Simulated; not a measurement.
# Pb2Ce2, a composed functional: a self-consistent calculation at fixed positions

Program: an electronic-structure code (development build), plane waves with its own PAW datasets. The cell is a known structure type with other elements put in, at an estimated volume. It was generated, and needn't be a real material.

## Input

Lengths are in Å, energies in eV and positions fractional. Keys for the starting density, mixing and convergence are left out.

```yaml
crystal:
  lattice:
    - [5.35338055, 0.0, 0.0]
    - [0.0, 5.35338055, 0.0]
    - [0.0, 0.0, 4.6774965]
  atoms:
    - { symbol: Pb, position: [0.0, 0.0, 0.0], spin: 0.0 }
    - { symbol: Pb, position: [0.5, 0.5, 0.0], spin: 0.0 }
    - { symbol: Ce, position: [0.0, 0.5, 0.5], spin: 1.0 }
    - { symbol: Ce, position: [0.5, 0.0, 0.5], spin: 1.0 }
kpoints:
  mp_grid: { grid: [4, 4, 4], shift: [0, 0, 0] }
magnetization:
  spin_polarized: true
scf:
  occupations: { method: gaussian, width: 0.0591 }
hamiltonian:
  pseudopotentials: { kind: paw }
  xc:
    exchange: hjs_pbesol
    correlation: pbesol
    exx: { coeff: 0.225, omega: 0.295 }
basis:
  ecutwfc: 420
```

## Result

- Free energy: -36605.8439 eV per cell, -9151.4610 eV per atom (its zero depends on the PAW datasets)
- Energy extrapolated to zero smearing: -36605.8341 eV per cell
- Valence electrons: 52
- k-points at the start of the run: 18
- Spin: collinear
- Total spin moment of the cell: about 3.4 μB

Electrons near each atom are the smooth valence density's integral over a sphere (radii in Å: Pb 1.40, Ce 1.40). The spheres may overlap, only waves up to 11 Å⁻¹ are summed, and the values aren't ionic charges. The spin moments are the program's own, from other spheres that don't overlap.

| Atom | Electrons | Spin moment, μB |
|---|---|---|
| Pb 1 | 12.06 | -0.01 |
| Pb 2 | 12.06 | -0.01 |
| Ce 3 | 9.26 | 1.42 |
| Ce 4 | 9.26 | 1.42 |

Long-wave Fourier components of the smooth valence density, as its integral over the cell times exp(-iG·r), in electrons:

| h k l | d, Å | Re | Im |
|---|---|---|---|
| 0 0 1 | 4.678 | 5.61 | 0.00 |
| 1 1 0 | 3.785 | 6.03 | 0.00 |
| 1 -1 0 | 3.785 | 6.03 | 0.00 |
| 1 1 1 | 2.942 | 23.4 | 0.00 |
| 1 1 -1 | 2.942 | 23.4 | 0.00 |
| 1 -1 1 | 2.942 | 23.4 | 0.00 |
| 1 -1 -1 | 2.942 | 23.4 | 0.00 |
| 0 2 0 | 2.677 | 20.4 | 0.00 |
| 2 0 0 | 2.677 | 20.4 | 0.00 |
| 0 0 2 | 2.339 | 16.2 | 0.00 |
| 0 2 1 | 2.323 | 5.44 | 0.00 |
| 0 2 -1 | 2.323 | 5.44 | 0.00 |
| 2 0 1 | 2.323 | 5.44 | 0.00 |
| 2 0 -1 | 2.323 | 5.44 | 0.00 |

This state isn't known to be the ground state. An open f shell has many self-consistent states, and a run often ends in a higher one.
